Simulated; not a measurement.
# NaF6P, a composed functional: a self-consistent calculation at fixed positions

Program: an electronic-structure code (development build), plane waves with its own PAW datasets. The cell is a crystal's, with a point defect. It was generated, and needn't be a real material.

## Input

Lengths are in Å, energies in eV and positions fractional. Keys for the starting density, mixing and convergence are left out.

```yaml
crystal:
  lattice:
    - [0.023963, 3.812735, 3.831839]
    - [3.780399, 0.065789, 3.790013]
    - [3.854729, 3.845238, -0.00854]
  atoms:
    - { symbol: Na, position: [0.504046, 0.457129, 0.532974] }
    - { symbol: F, position: [0.793255, 0.227078, 0.191] }
    - { symbol: F, position: [0.203556, 0.789388, 0.211779] }
    - { symbol: P, position: [0.186109, 0.777348, 0.781033] }
    - { symbol: F, position: [0.788594, 0.216581, 0.813131] }
    - { symbol: F, position: [0.168529, 0.191025, 0.82229] }
    - { symbol: F, position: [0.798712, 0.775353, 0.216498] }
    - { symbol: F, position: [0.018815, 0.998886, 0.985028] }
kpoints:
  mp_grid: { grid: [3, 3, 2], shift: [0, 0, 0] }
magnetization:
  spin_polarized: false
scf:
  occupations: { method: fermi_dirac }
hamiltonian:
  pseudopotentials: { kind: paw }
  xc:
    exchange: pbe
    correlation: pbe
    exx: { coeff: 0.246, omega: 0.178 }
total_charge: -2
basis:
  ecutwfc: 420
```

## Result

The hybrid ran on the mesh above. Its free energy and density were then corrected to a 4×4×4 mesh, by adding the change that a PBE run showed between the two meshes.

- Free energy: -7058.8643 eV per cell, -882.3580 eV per atom (its zero depends on the PAW datasets)
- Valence electrons: 58
- k-points at the start of the run: 10
- Spin: not polarised

Electrons near each atom are the smooth valence density's integral over a sphere (radii in Å: Na 1.40, F 0.96, P 1.39). The spheres may overlap, only waves up to 11 Å⁻¹ are summed, and the values aren't ionic charges.

| Atom | Electrons |
|---|---|
| Na 1 | 8.78 |
| F 2 | 6.88 |
| F 3 | 6.86 |
| P 4 | 5.29 |
| F 5 | 6.90 |
| F 6 | 7.01 |
| F 7 | 6.78 |
| F 8 | 7.44 |

Long-wave Fourier components of the smooth valence density, as its integral over the cell times exp(-iG·r), in electrons:

| h k l | d, Å | Re | Im |
|---|---|---|---|
| 0 0 1 | 4.439 | 9.30 | -2.07 |
| 1 1 1 | 4.425 | 8.32 | -3.37 |
| 1 0 0 | 4.388 | 9.37 | 3.73 |
| 0 1 0 | 4.324 | 6.01 | -4.80 |
| 1 1 0 | 3.815 | 24.1 | -0.94 |
| 0 1 1 | 3.804 | 28.9 | -2.59 |
| 1 0 1 | 3.795 | 23.2 | -0.34 |
| 1 1 2 | 2.722 | 7.14 | -2.74 |
| 1 0 -1 | 2.712 | 8.52 | 2.12 |
| 2 1 1 | 2.703 | 1.57 | -1.14 |
| 0 1 -1 | 2.678 | -0.45 | -0.96 |
| 1 2 1 | 2.676 | 6.81 | -2.30 |
| 1 -1 0 | 2.653 | 5.43 | -1.51 |
| 0 1 2 | 2.317 | 1.64 | 2.69 |

This state isn't known to be the ground state.
